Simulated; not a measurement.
# La2Ir2Si4, r2SCAN: a self-consistent calculation at fixed positions

Program: an electronic-structure code (development build), plane waves with its own PAW datasets. The cell is a known structure type with other elements put in, then strained and with its atoms displaced. It was generated, and needn't be a real material.

## Input

Lengths are in Å, energies in eV and positions fractional. Keys for the starting density, mixing and convergence are left out.

```yaml
crystal:
  lattice:
    - [4.13828, 0.000211, -0.027677]
    - [2.068695, -8.805764, 0.109347]
    - [0.026898, 0.056757, -4.030483]
  atoms:
    - { symbol: La, position: [0.099481, 0.777383, 0.771952] }
    - { symbol: La, position: [0.871675, 0.204022, 0.277902] }
    - { symbol: Ir, position: [0.754646, 0.486122, 0.748619] }
    - { symbol: Ir, position: [0.253225, 0.51111, 0.247337] }
    - { symbol: Si, position: [0.480043, 0.085539, 0.713161] }
    - { symbol: Si, position: [0.566037, 0.930509, 0.262199] }
    - { symbol: Si, position: [0.303292, 0.365582, 0.776568] }
    - { symbol: Si, position: [0.71982, 0.630226, 0.226771] }
kpoints:
  mp_grid: { grid: [5, 2, 5], shift: [0.0, 0.5, 0.0] }
magnetization:
  spin_polarized: false
scf:
  occupations: { method: fermi_dirac }
  lower_state_search: "off"
hamiltonian:
  pseudopotentials: { kind: paw }
  xc: r2scan
basis:
  ecutwfc: 500
```

## Result

- Free energy: -38989.5025 eV per cell, -4873.6878 eV per atom (its zero depends on the PAW datasets)
- Energy extrapolated to zero smearing: -38989.4645 eV per cell
- Valence electrons: 72
- k-points at the start of the run: 25
- Spin: not polarised

Electrons near each atom are the smooth valence density's integral over a sphere (radii in Å: La 1.40, Ir 1.40, Si 1.40). The spheres may overlap, only waves up to 11 Å⁻¹ are summed, and the values aren't ionic charges.

| Atom | Electrons |
|---|---|
| La 1 | 8.30 |
| La 2 | 8.34 |
| Ir 3 | 16.44 |
| Ir 4 | 16.47 |
| Si 5 | 3.59 |
| Si 6 | 3.50 |
| Si 7 | 4.24 |
| Si 8 | 4.25 |

Long-wave Fourier components of the smooth valence density, as its integral over the cell times exp(-iG·r), in electrons:

| h k l | d, Å | Re | Im |
|---|---|---|---|
| 0 1 0 | 8.803 | -25.9 | -0.41 |
| 0 2 0 | 4.402 | 16.3 | -1.24 |
| 0 0 1 | 4.029 | -0.13 | -0.05 |
| 1 1 0 | 4.028 | 5.64 | 2.35 |
| 1 0 0 | 4.028 | 4.44 | 1.51 |
| 0 1 -1 | 3.703 | 3.25 | 2.54 |
| 0 1 1 | 3.625 | -5.39 | 1.11 |
| 1 2 0 | 3.382 | -6.29 | -0.33 |
| 1 -1 0 | 3.382 | -5.94 | -0.10 |
| 0 2 -1 | 3.014 | 6.89 | 1.49 |
| 0 3 0 | 2.934 | -21.7 | -1.29 |
| 0 2 1 | 2.931 | -6.71 | -0.03 |
| 1 0 1 | 2.877 | -12.0 | -0.32 |
| 1 1 1 | 2.858 | 12.9 | 0.11 |

This state isn't known to be the ground state.
